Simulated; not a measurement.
# O2B2TeCl, r2SCAN: a self-consistent calculation at fixed positions

Program: an electronic-structure code (development build), plane waves with its own PAW datasets. The cell is a crystal's, with a point defect. It was generated, and needn't be a real material.

## Input

Lengths are in Å, energies in eV and positions fractional. Keys for the starting density, mixing and convergence are left out.

```yaml
crystal:
  lattice:
    - [3.248156, 0.034329, -0.067293]
    - [0.034329, 3.153351, -0.071416]
    - [-0.178408, -0.189339, 8.337573]
  atoms:
    - { symbol: O, position: [0.028699, 0.565275, 0.256203] }
    - { symbol: O, position: [0.510397, 0.000258, 0.766815] }
    - { symbol: B, position: [0.996749, 0.067659, 0.996489] }
    - { symbol: B, position: [0.582274, 0.46586, 0.004356] }
    - { symbol: Te, position: [0.072907, 0.560623, 0.640376] }
    - { symbol: Cl, position: [0.439013, 0.930483, 0.356611] }
kpoints:
  mp_grid: { grid: [6, 6, 2], shift: [0.5, 0.5, 0.5] }
magnetization:
  spin_polarized: false
scf:
  occupations: { method: methfessel_paxton, width: 0.1943 }
hamiltonian:
  pseudopotentials: { kind: paw }
  xc: r2scan
basis:
  ecutwfc: 500
```

## Result

- Free energy: -9515.1574 eV per cell, -1585.8596 eV per atom (its zero depends on the PAW datasets)
- Energy extrapolated to zero smearing: -9515.1573 eV per cell
- Valence electrons: 41
- k-points at the start of the run: 36
- Spin: not polarised

Electrons near each atom are the smooth valence density's integral over a sphere (radii in Å: O 0.95, B 1.15, Te 1.40, Cl 1.28). The spheres may overlap, only waves up to 11 Å⁻¹ are summed, and the values aren't ionic charges.

| Atom | Electrons |
|---|---|
| O 1 | 5.38 |
| O 2 | 5.50 |
| B 3 | 2.21 |
| B 4 | 2.21 |
| Te 5 | 13.85 |
| Cl 6 | 6.11 |

Long-wave Fourier components of the smooth valence density, as its integral over the cell times exp(-iG·r), in electrons:

| h k l | d, Å | Re | Im |
|---|---|---|---|
| 0 0 1 | 8.326 | -7.55 | 6.23 |
| 0 0 2 | 4.163 | -9.64 | -5.30 |
| 1 0 0 | 3.245 | 5.45 | -5.56 |
| 0 1 0 | 3.150 | -5.33 | 6.02 |
| 1 0 -1 | 3.067 | -4.95 | 3.85 |
| 0 1 -1 | 2.991 | 3.90 | -3.31 |
| 1 0 1 | 2.982 | -2.66 | 4.32 |
| 0 1 1 | 2.904 | 4.20 | -4.28 |
| 0 0 3 | 2.775 | 11.7 | 2.94 |
| 1 0 -2 | 2.612 | 1.87 | 11.9 |
| 0 1 -2 | 2.568 | -1.24 | -13.0 |
| 1 0 2 | 2.510 | -3.17 | -7.95 |
| 0 1 2 | 2.460 | 2.23 | 6.98 |
| 1 1 0 | 2.284 | -11.6 | 5.52 |

This state isn't known to be the ground state.
